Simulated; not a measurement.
# O2Sn10, r2SCAN: a self-consistent calculation at fixed positions

Program: an electronic-structure code (development build), plane waves with its own PAW datasets. The cell is a slab in vacuum. It was generated, and needn't be a real material.

## Input

Lengths are in Å, energies in eV and positions fractional. Keys for the starting density, mixing and convergence are left out.

```yaml
crystal:
  lattice:
    - [8.732694, 0.0, 0.0]
    - [4.831511, -10.350883, 0.0]
    - [0.0, 0.0, 13.06934]
  atoms:
    - { symbol: O, position: [0.875801, 0.296226, 0.117372] }
    - { symbol: O, position: [0.316695, 0.357041, 0.165356] }
    - { symbol: Sn, position: [0.140503, 0.686677, 0.176996] }
    - { symbol: Sn, position: [0.028416, 0.947756, 0.100772] }
    - { symbol: Sn, position: [0.714042, 0.869279, 0.022512] }
    - { symbol: Sn, position: [0.439957, 0.848671, 0.024354] }
    - { symbol: Sn, position: [0.765796, 0.791933, 0.253512] }
    - { symbol: Sn, position: [0.452014, 0.789765, 0.245218] }
    - { symbol: Sn, position: [0.494091, 0.58378, 0.111951] }
    - { symbol: Sn, position: [0.924636, 0.60816, 0.106023] }
    - { symbol: Sn, position: [0.257528, 0.01673, 0.174405] }
    - { symbol: Sn, position: [0.699242, 0.034896, 0.170534] }
kpoints:
  mp_grid: { grid: [3, 2, 1], shift: [0.5, 0.0, 0.0] }
magnetization:
  spin_polarized: false
scf:
  occupations: { method: cold, width: 0.1432 }
  lower_state_search: "off"
hamiltonian:
  pseudopotentials: { kind: paw }
  xc: r2scan
basis:
  ecutwfc: 500
```

## Result

- Free energy: -61502.7034 eV per cell, -5125.2253 eV per atom (its zero depends on the PAW datasets)
- Energy extrapolated to zero smearing: -61502.7140 eV per cell
- Valence electrons: 152
- k-points at the start of the run: 4
- Spin: not polarised

Electrons near each atom are the smooth valence density's integral over a sphere (radii in Å: O 0.95, Sn 1.40). The spheres may overlap, only waves up to 11 Å⁻¹ are summed, and the values aren't ionic charges.

| Atom | Electrons |
|---|---|
| O 1 | 5.20 |
| O 2 | 5.20 |
| Sn 3 | 12.25 |
| Sn 4 | 12.25 |
| Sn 5 | 12.40 |
| Sn 6 | 12.39 |
| Sn 7 | 12.32 |
| Sn 8 | 12.38 |
| Sn 9 | 12.04 |
| Sn 10 | 12.22 |
| Sn 11 | 12.33 |
| Sn 12 | 12.21 |

Long-wave Fourier components of the smooth valence density, as its integral over the cell times exp(-iG·r), in electrons:

| h k l | d, Å | Re | Im |
|---|---|---|---|
| 0 0 1 | 13.069 | 84.6 | -101 |
| 0 1 0 | 10.351 | 29.5 | 62.3 |
| 1 1 0 | 8.172 | -11.2 | -4.36 |
| 0 1 1 | 8.114 | 53.9 | 14.6 |
| 0 1 -1 | 8.114 | -22.2 | 46.9 |
| 1 0 0 | 7.913 | -9.09 | 7.89 |
| 1 1 1 | 6.929 | -2.19 | 0.94 |
| 1 1 -1 | 6.929 | -3.57 | -7.45 |
| 1 0 1 | 6.769 | -1.76 | 8.25 |
| 1 0 -1 | 6.769 | -2.61 | 2.54 |
| 0 0 2 | 6.535 | -15.8 | -83.2 |
| 1 2 0 | 5.534 | -0.51 | -18.6 |
| 0 1 2 | 5.526 | 17.0 | -11.1 |
| 0 1 -2 | 5.526 | -18.8 | 2.55 |

This state isn't known to be the ground state.
